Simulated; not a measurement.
# Na6P2S8Li, r2SCAN: a self-consistent calculation at fixed positions

Program: an electronic-structure code (development build), plane waves with its own PAW datasets. The cell is a crystal's, with a point defect. It was generated, and needn't be a real material.

## Input

Lengths are in Å, energies in eV and positions fractional. Keys for the starting density, mixing and convergence are left out.

```yaml
crystal:
  lattice:
    - [6.957683, -0.013145, -0.101864]
    - [-0.013145, 7.00079, 0.046602]
    - [-0.103686, 0.047436, 7.360629]
  atoms:
    - { symbol: Na, position: [0.006298, 0.499848, 0.429365] }
    - { symbol: Na, position: [0.498158, 0.999781, 0.573369] }
    - { symbol: Na, position: [0.500741, 0.9907, 0.064523] }
    - { symbol: Na, position: [0.004344, 0.500538, 0.920311] }
    - { symbol: Na, position: [0.999122, 0.004918, 0.996126] }
    - { symbol: Na, position: [0.50075, 0.496198, 0.501913] }
    - { symbol: P, position: [0.997633, 0.009133, 0.498418] }
    - { symbol: P, position: [0.503029, 0.497159, 0.998684] }
    - { symbol: S, position: [0.308452, 0.342509, 0.170252] }
    - { symbol: S, position: [0.34597, 0.684756, 0.831474] }
    - { symbol: S, position: [0.683818, 0.65049, 0.158683] }
    - { symbol: S, position: [0.664527, 0.322485, 0.828856] }
    - { symbol: S, position: [0.817053, 0.149083, 0.333132] }
    - { symbol: S, position: [0.844703, 0.817961, 0.671419] }
    - { symbol: S, position: [0.18547, 0.850547, 0.336762] }
    - { symbol: S, position: [0.149748, 0.186404, 0.664488] }
    - { symbol: Li, position: [0.169668, 0.835467, 0.672902] }
kpoints:
  mp_grid: { grid: [3, 3, 3], shift: [0.5, 0.5, 0.5] }
magnetization:
  spin_polarized: false
scf:
  occupations: { method: fermi_dirac, width: 0.035 }
  lower_state_search: "off"
hamiltonian:
  pseudopotentials: { kind: paw }
  xc: r2scan
total_charge: 1
basis:
  ecutwfc: 500
```

## Result

- Free energy: -17922.8733 eV per cell, -1054.2867 eV per atom (its zero depends on the PAW datasets)
- Energy extrapolated to zero smearing: -17922.8733 eV per cell
- Valence electrons: 114
- k-points at the start of the run: 14
- Spin: not polarised

Electrons near each atom are the smooth valence density's integral over a sphere (radii in Å: Na 1.40, P 1.39, S 1.32, Li 1.40). The spheres may overlap, only waves up to 11 Å⁻¹ are summed, and the values aren't ionic charges.

| Atom | Electrons |
|---|---|
| Na 1 | 8.21 |
| Na 2 | 8.23 |
| Na 3 | 8.20 |
| Na 4 | 8.24 |
| Na 5 | 8.17 |
| Na 6 | 8.17 |
| P 7 | 5.59 |
| P 8 | 5.30 |
| S 9 | 5.32 |
| S 10 | 5.54 |
| S 11 | 5.47 |
| S 12 | 5.38 |
| S 13 | 5.51 |
| S 14 | 5.41 |
| S 15 | 5.40 |
| S 16 | 5.49 |
| Li 17 | 3.81 |

Long-wave Fourier components of the smooth valence density, as its integral over the cell times exp(-iG·r), in electrons:

| h k l | d, Å | Re | Im |
|---|---|---|---|
| 0 0 1 | 7.358 | -1.31 | 3.69 |
| 0 1 0 | 7.000 | 1.37 | 1.89 |
| 1 0 0 | 6.955 | 1.83 | -2.46 |
| 1 0 -1 | 5.128 | -1.94 | 0.49 |
| 0 1 1 | 5.105 | -2.42 | 0.70 |
| 0 1 -1 | 5.039 | 1.72 | -0.85 |
| 1 0 1 | 4.984 | 0.83 | 2.79 |
| 1 -1 0 | 4.943 | -1.96 | -0.60 |
| 1 1 0 | 4.926 | 1.41 | -1.02 |
| 1 -1 -1 | 4.160 | -1.31 | 3.14 |
| 1 1 -1 | 4.114 | -1.61 | -2.74 |
| 1 1 1 | 4.072 | -1.25 | 0.96 |
| 1 -1 1 | 4.048 | 2.51 | -0.30 |
| 0 0 2 | 3.679 | 21.2 | -0.84 |

This state isn't known to be the ground state.
